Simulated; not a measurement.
# Li4Cl4O8, LDA: a self-consistent calculation at fixed positions

Program: an electronic-structure code (development build), plane waves with its own PAW datasets. The cell is strained, with displaced atoms. It was generated, and needn't be a real material.

## Input

Lengths are in Å, energies in eV and positions fractional. Keys for the starting density, mixing and convergence are left out.

```yaml
crystal:
  lattice:
    - [4.567849, 0.068453, 0.074069]
    - [0.068453, 4.585216, 0.223426]
    - [0.161524, 0.487229, 10.322954]
  atoms:
    - { symbol: Li, position: [0.221367, 0.746531, 0.248954] }
    - { symbol: Li, position: [0.741313, 0.255626, 0.756331] }
    - { symbol: Li, position: [0.708633, 0.248918, 0.247173] }
    - { symbol: Li, position: [0.259221, 0.731692, 0.755379] }
    - { symbol: Cl, position: [0.744347, 0.767469, 0.089371] }
    - { symbol: Cl, position: [0.738497, 0.763905, 0.578561] }
    - { symbol: Cl, position: [0.267602, 0.251091, 0.43685] }
    - { symbol: Cl, position: [0.217196, 0.278237, 0.935351] }
    - { symbol: O, position: [0.533029, 0.525575, 0.154888] }
    - { symbol: O, position: [0.9459, 0.565543, 0.65774] }
    - { symbol: O, position: [0.93478, 0.953322, 0.134235] }
    - { symbol: O, position: [0.548345, 0.993478, 0.649443] }
    - { symbol: O, position: [0.030223, 0.460015, 0.342953] }
    - { symbol: O, position: [0.381569, 0.460711, 0.8547] }
    - { symbol: O, position: [0.430835, 0.010015, 0.346596] }
    - { symbol: O, position: [0.03675, 0.071703, 0.844785] }
kpoints:
  mp_grid: { grid: [4, 4, 2], shift: [0.0, 0.0, 0.0] }
magnetization:
  spin_polarized: false
scf:
  occupations: { method: fermi_dirac }
  lower_state_search: "off"
hamiltonian:
  pseudopotentials: { kind: paw }
  xc: lda
basis:
  ecutwfc: 420
```

## Result

- Free energy: -9412.7401 eV per cell, -588.2963 eV per atom (its zero depends on the PAW datasets)
- Energy extrapolated to zero smearing: -9412.7385 eV per cell
- Valence electrons: 88
- k-points at the start of the run: 20
- Spin: not polarised

Electrons near each atom are the smooth valence density's integral over a sphere (radii in Å: Li 1.40, Cl 1.28, O 0.95). The spheres may overlap, only waves up to 11 Å⁻¹ are summed, and the values aren't ionic charges.

| Atom | Electrons |
|---|---|
| Li 1 | 3.98 |
| Li 2 | 3.85 |
| Li 3 | 4.05 |
| Li 4 | 4.26 |
| Cl 5 | 8.37 |
| Cl 6 | 7.66 |
| Cl 7 | 6.74 |
| Cl 8 | 8.15 |
| O 9 | 5.79 |
| O 10 | 5.88 |
| O 11 | 6.13 |
| O 12 | 5.77 |
| O 13 | 5.62 |
| O 14 | 6.21 |
| O 15 | 5.65 |
| O 16 | 5.70 |

Long-wave Fourier components of the smooth valence density, as its integral over the cell times exp(-iG·r), in electrons:

| h k l | d, Å | Re | Im |
|---|---|---|---|
| 0 0 1 | 10.284 | 0.88 | -0.14 |
| 0 0 2 | 5.142 | -10.7 | -1.52 |
| 0 1 0 | 4.568 | -0.25 | -0.50 |
| 1 0 0 | 4.565 | 0.79 | -1.38 |
| 0 1 1 | 4.330 | 0.41 | -1.07 |
| 1 0 1 | 4.219 | 3.55 | 1.11 |
| 1 0 -1 | 4.127 | 1.29 | -2.97 |
| 0 1 -1 | 4.035 | -2.96 | -1.05 |
| 0 1 2 | 3.589 | 22.6 | -3.24 |
| 1 0 2 | 3.465 | 24.6 | 1.47 |
| 0 0 3 | 3.428 | -0.52 | -0.63 |
| 1 0 -2 | 3.364 | -24.0 | -2.67 |
| 1 1 0 | 3.275 | -10.6 | 3.43 |
| 0 1 -2 | 3.264 | -18.0 | 1.14 |

This state isn't known to be the ground state.
